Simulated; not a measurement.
# P8Li6, a composed functional: a self-consistent calculation at fixed positions

Program: an electronic-structure code (development build), plane waves with its own PAW datasets. The cell is a known structure type with other elements put in, then strained and with its atoms displaced. It was generated, and needn't be a real material.

## Input

Lengths are in Å, energies in eV and positions fractional. Keys for the starting density, mixing and convergence are left out.

```yaml
crystal:
  lattice:
    - [-3.676755, 3.775109, 3.529538]
    - [3.84695, -3.864783, 3.789407]
    - [3.388414, 3.576442, -3.619212]
  atoms:
    - { symbol: P, position: [0.158821, 0.160085, 0.143002] }
    - { symbol: P, position: [0.855412, 0.467543, 0.015144] }
    - { symbol: P, position: [0.504978, 0.977707, 0.297915] }
    - { symbol: P, position: [0.000173, 0.836866, 0.502135] }
    - { symbol: P, position: [0.347308, 0.544425, 0.051124] }
    - { symbol: P, position: [0.712005, 0.662001, 0.660098] }
    - { symbol: P, position: [0.027675, 0.348297, 0.536565] }
    - { symbol: P, position: [0.507307, 0.982771, 0.801048] }
    - { symbol: Li, position: [0.297943, 0.642582, 0.346818] }
    - { symbol: Li, position: [0.360443, 0.231723, 0.657436] }
    - { symbol: Li, position: [0.70455, 0.817233, 0.096845] }
    - { symbol: Li, position: [0.107314, 0.729743, 0.820481] }
    - { symbol: Li, position: [0.605871, 0.328199, 0.184581] }
    - { symbol: Li, position: [0.886129, 0.143136, 0.714585] }
kpoints:
  mp_grid: { grid: [4, 4, 4], shift: [0.5, 0.5, 0.5] }
magnetization:
  spin_polarized: false
scf:
  occupations: { method: fermi_dirac }
  lower_state_search: "off"
hamiltonian:
  pseudopotentials: { kind: paw }
  xc: { exchange: { pbe: 0.38, rpw86: 0.62 }, correlation: pbesol }
basis:
  ecutwfc: 420
```

## Result

- Free energy: -7362.5298 eV per cell, -525.8950 eV per atom (its zero depends on the PAW datasets)
- Energy extrapolated to zero smearing: -7362.4448 eV per cell
- Valence electrons: 58
- k-points at the start of the run: 32
- Spin: not polarised

Electrons near each atom are the smooth valence density's integral over a sphere (radii in Å: P 1.39, Li 1.40). The spheres may overlap, only waves up to 11 Å⁻¹ are summed, and the values aren't ionic charges.

| Atom | Electrons |
|---|---|
| P 1 | 4.19 |
| P 2 | 4.35 |
| P 3 | 4.47 |
| P 4 | 4.41 |
| P 5 | 4.68 |
| P 6 | 4.33 |
| P 7 | 4.35 |
| P 8 | 4.35 |
| Li 9 | 3.86 |
| Li 10 | 3.05 |
| Li 11 | 3.31 |
| Li 12 | 3.53 |
| Li 13 | 3.26 |
| Li 14 | 3.49 |

Long-wave Fourier components of the smooth valence density, as its integral over the cell times exp(-iG·r), in electrons:

| h k l | d, Å | Re | Im |
|---|---|---|---|
| 1 -1 0 | 5.356 | -1.50 | 1.59 |
| 0 1 0 | 5.255 | -0.25 | 1.40 |
| 0 1 -1 | 5.235 | -2.36 | -1.93 |
| 1 0 0 | 5.122 | 0.05 | -0.27 |
| 1 0 -1 | 5.022 | -1.19 | -3.24 |
| 0 0 1 | 4.952 | 1.00 | 0.58 |
| 1 -1 1 | 3.667 | 1.02 | -0.15 |
| 1 1 -1 | 3.656 | 0.71 | 0.98 |
| 1 -1 -1 | 3.607 | -2.39 | 0.10 |
| 1 -2 1 | 3.115 | 3.54 | -4.57 |
| 1 -2 0 | 3.100 | 0.01 | 0.56 |
| 0 2 -1 | 3.091 | 0.90 | 2.09 |
| 2 -1 0 | 3.019 | 2.84 | 0.42 |
| 2 -1 -1 | 2.981 | 2.41 | 3.07 |

This state isn't known to be the ground state.
